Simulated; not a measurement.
# V2F6, r2SCAN +U: a self-consistent calculation at fixed positions

Program: an electronic-structure code (development build), plane waves with its own PAW datasets. The cell is a known structure type with other elements put in, at an estimated volume. It was generated, and needn't be a real material.

## Input

Lengths are in Å, energies in eV and positions fractional. Keys for the starting density, mixing and convergence are left out.

```yaml
crystal:
  lattice:
    - [3.89911608, 0.0, 0.0]
    - [0.0, 3.89911608, 0.0]
    - [0.0, 0.0, 7.79823216]
  symmetry: { detect: false, time_reversal: true }
  atoms:
    - { symbol: V, position: [0.0, 0.0, 0.0], spin: 2.0 }
    - { symbol: V, position: [0.0, 0.0, 0.5], spin: -2.0 }
    - { symbol: F, position: [0.5, 0.0, 0.0] }
    - { symbol: F, position: [0.5, 0.0, 0.5] }
    - { symbol: F, position: [0.0, 0.5, 0.0] }
    - { symbol: F, position: [0.0, 0.5, 0.5] }
    - { symbol: F, position: [0.0, 0.0, 0.25] }
    - { symbol: F, position: [0.0, 0.0, 0.75] }
kpoints:
  mp_grid: { grid: [5, 5, 3], shift: [0.5, 0.5, 0.0] }
magnetization:
  spin_polarized: true
scf:
  occupations: { method: gaussian, width: 0.0627 }
hamiltonian:
  pseudopotentials: { kind: paw }
  xc: r2scan
  hubbard:
    projectors: all-electron-ortho-atomic
    sites: [{ species: V, l: d, u_eff: 4.5 }]
basis:
  ecutwfc: 500
```

## Result

- Free energy: -10697.2887 eV per cell, -1337.1611 eV per atom (its zero depends on the PAW datasets)
- Energy extrapolated to zero smearing: -10697.2887 eV per cell
- Valence electrons: 68
- k-points at the start of the run: 38
- Spin: collinear
- Total spin moment of the cell: about 0.0 μB

Electrons near each atom are the smooth valence density's integral over a sphere (radii in Å: V 1.40, F 0.96). The spheres may overlap, only waves up to 11 Å⁻¹ are summed, and the values aren't ionic charges. The spin moments are the program's own, from other spheres that don't overlap.

| Atom | Electrons | Spin moment, μB |
|---|---|---|
| V 1 | 12.60 | 1.57 |
| V 2 | 12.60 | -1.57 |
| F 3 | 6.80 | 0.01 |
| F 4 | 6.80 | -0.01 |
| F 5 | 6.80 | 0.01 |
| F 6 | 6.80 | -0.01 |
| F 7 | 6.80 | 0.00 |
| F 8 | 6.80 | 0.00 |

Long-wave Fourier components of the smooth valence density, as the integral over the cell of the density times exp(-iG·r), in electrons:

| h k l | d, Å | Re | Im |
|---|---|---|---|
| 0 0 2 | 3.899 | 30.9 | 0.00 |
| 0 1 0 | 3.899 | 30.9 | 0.00 |
| 1 0 0 | 3.899 | 30.9 | 0.00 |
| 0 1 1 | 3.487 | 0.05 | 0.00 |
| 0 1 -1 | 3.487 | -0.05 | 0.00 |
| 0 1 2 | 2.757 | 4.72 | 0.00 |
| 0 1 -2 | 2.757 | 4.72 | 0.00 |
| 1 0 2 | 2.757 | 4.82 | 0.00 |
| 1 0 -2 | 2.757 | 4.62 | 0.00 |
| 1 1 0 | 2.757 | 4.72 | 0.00 |
| 1 -1 0 | 2.757 | 4.72 | 0.00 |
| 1 1 1 | 2.599 | 0.09 | 0.00 |
| 1 1 -1 | 2.599 | 0.06 | 0.00 |
| 1 -1 1 | 2.599 | -0.09 | 0.00 |

This state isn't known to be the ground state.
